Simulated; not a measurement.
# Na2As4In2Rb4, r2SCAN: a self-consistent calculation at fixed positions

Program: an electronic-structure code (development build), plane waves with its own PAW datasets. The cell is a known structure type with other elements put in, at an estimated volume, with no exact symmetry. It was generated, and needn't be a real material.

## Input

Lengths are in Å, energies in eV and positions fractional. Keys for the starting density, mixing and convergence are left out.

```yaml
crystal:
  lattice:
    - [0.01938258, -0.01981829, 6.96850072]
    - [6.83626203, -0.00814668, 0.01934837]
    - [3.39924251, 7.75111455, -3.49691113]
  atoms:
    - { symbol: Na, position: [0.19079, 0.065908, 0.947404] }
    - { symbol: Na, position: [0.735997, 0.028701, 0.987254] }
    - { symbol: As, position: [0.587231, 0.579222, 0.241762] }
    - { symbol: As, position: [0.372244, 0.39777, 0.776957] }
    - { symbol: As, position: [0.889142, 0.819644, 0.772231] }
    - { symbol: As, position: [0.058271, 0.170937, 0.173952] }
    - { symbol: In, position: [0.760368, 0.471276, 0.024047] }
    - { symbol: In, position: [0.227748, 0.516462, 0.047055] }
    - { symbol: Rb, position: [0.8262, 0.395189, 0.634937] }
    - { symbol: Rb, position: [0.17885, 0.517627, 0.411082] }
    - { symbol: Rb, position: [0.626429, 0.0872, 0.348395] }
    - { symbol: Rb, position: [0.325131, 0.933083, 0.647216] }
kpoints:
  mp_grid: { grid: [3, 3, 3], shift: [0.5, 0.0, 0.5] }
magnetization:
  spin_polarized: false
scf:
  occupations: { method: fermi_dirac }
  lower_state_search: "off"
hamiltonian:
  pseudopotentials: { kind: paw }
  xc: r2scan
basis:
  ecutwfc: 500
```

## Result

- Free energy: -46776.4585 eV per cell, -3898.0382 eV per atom (its zero depends on the PAW datasets)
- Energy extrapolated to zero smearing: -46776.4577 eV per cell
- Valence electrons: 140
- k-points at the start of the run: 14
- Spin: not polarised

Electrons near each atom are the smooth valence density's integral over a sphere (radii in Å: Na 1.40, As 1.40, In 1.40, Rb 1.40). The spheres may overlap, only waves up to 11 Å⁻¹ are summed, and the values aren't ionic charges.

| Atom | Electrons |
|---|---|
| Na 1 | 8.32 |
| Na 2 | 8.31 |
| As 3 | 14.04 |
| As 4 | 14.02 |
| As 5 | 13.97 |
| As 6 | 14.18 |
| In 7 | 11.41 |
| In 8 | 11.42 |
| Rb 9 | 7.51 |
| Rb 10 | 7.52 |
| Rb 11 | 7.50 |
| Rb 12 | 7.48 |

Long-wave Fourier components of the smooth valence density, as its integral over the cell times exp(-iG·r), in electrons:

| h k l | d, Å | Re | Im |
|---|---|---|---|
| 0 0 1 | 7.745 | 30.1 | 1.22 |
| 1 0 -1 | 6.369 | 4.32 | -2.87 |
| 1 0 0 | 6.341 | 4.63 | 0.40 |
| 0 1 0 | 6.260 | -17.5 | -11.3 |
| 0 1 1 | 6.249 | -11.6 | 1.15 |
| 1 1 0 | 4.894 | 4.92 | 0.98 |
| 1 -1 -1 | 4.866 | -1.55 | 0.22 |
| 1 0 -2 | 4.160 | 9.35 | 6.68 |
| 1 1 -1 | 4.148 | 29.2 | 3.62 |
| 1 0 1 | 4.137 | 12.9 | 4.23 |
| 1 1 1 | 4.127 | -21.5 | -9.45 |
| 0 1 -1 | 4.125 | 6.36 | -14.8 |
| 1 -1 -2 | 4.125 | -38.7 | -0.75 |
| 1 -1 0 | 4.116 | 24.8 | 6.23 |

This state isn't known to be the ground state.
